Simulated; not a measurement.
# Ti4N2S2, a composed functional: a self-consistent calculation at fixed positions

Program: an electronic-structure code (development build), plane waves with its own PAW datasets. The cell is a known structure type with other elements put in, then strained and with its atoms displaced. It was generated, and needn't be a real material.

## Input

Lengths are in Å, energies in eV and positions fractional. Keys for the starting density, mixing and convergence are left out.

```yaml
crystal:
  lattice:
    - [1.676907, 2.754491, 0.061699]
    - [-1.598499, 2.709222, 0.106524]
    - [-0.156398, 0.338874, 11.237462]
  atoms:
    - { symbol: Ti, position: [0.332764, 0.361492, 0.103887] }
    - { symbol: Ti, position: [0.663397, 0.6116, 0.602319] }
    - { symbol: Ti, position: [0.313942, 0.36806, 0.396692] }
    - { symbol: Ti, position: [0.681142, 0.626224, 0.901503] }
    - { symbol: "N", position: [0.978106, 0.056318, 0.006128] }
    - { symbol: "N", position: [0.012206, 0.018303, 0.489426] }
    - { symbol: S, position: [0.640886, 0.654924, 0.240107] }
    - { symbol: S, position: [0.362596, 0.297484, 0.746611] }
kpoints:
  mp_grid: { grid: [6, 6, 2], shift: [0.0, 0.0, 0.5] }
magnetization:
  spin_polarized: false
scf:
  occupations: { method: fermi_dirac }
  lower_state_search: "off"
hamiltonian:
  pseudopotentials: { kind: paw }
  xc: { exchange: r2scan, correlation: pbesol }
basis:
  ecutwfc: 500
```

## Result

- Free energy: -12633.8683 eV per cell, -1579.2335 eV per atom (its zero depends on the PAW datasets)
- Energy extrapolated to zero smearing: -12633.7897 eV per cell
- Valence electrons: 70
- k-points at the start of the run: 36
- Spin: not polarised

Electrons near each atom are the smooth valence density's integral over a sphere (radii in Å: Ti 1.40, N 1.02, S 1.32). The spheres may overlap, only waves up to 11 Å⁻¹ are summed, and the values aren't ionic charges.

| Atom | Electrons |
|---|---|
| Ti 1 | 11.38 |
| Ti 2 | 11.18 |
| Ti 3 | 11.28 |
| Ti 4 | 11.26 |
| N 5 | 5.02 |
| N 6 | 4.98 |
| S 7 | 5.80 |
| S 8 | 5.74 |

Long-wave Fourier components of the smooth valence density, as its integral over the cell times exp(-iG·r), in electrons:

| h k l | d, Å | Re | Im |
|---|---|---|---|
| 0 0 1 | 11.218 | 0.38 | -0.87 |
| 0 0 2 | 5.609 | 11.1 | -0.74 |
| 0 0 3 | 3.739 | 0.10 | -0.95 |
| 1 0 0 | 2.844 | -9.31 | 0.06 |
| 0 0 4 | 2.805 | -12.0 | 1.85 |
| 0 1 0 | 2.771 | -14.8 | -2.81 |
| 1 0 1 | 2.761 | -11.1 | 1.04 |
| 1 0 -1 | 2.752 | 10.8 | 1.98 |
| 1 1 0 | 2.727 | -4.02 | -2.03 |
| 0 1 1 | 2.726 | -7.41 | -0.45 |
| 1 1 1 | 2.688 | 10.3 | 0.28 |
| 0 1 -1 | 2.656 | 7.74 | -0.10 |
| 1 1 -1 | 2.613 | -11.5 | -0.14 |
| 1 0 2 | 2.544 | 5.31 | 2.25 |

This state isn't known to be the ground state.
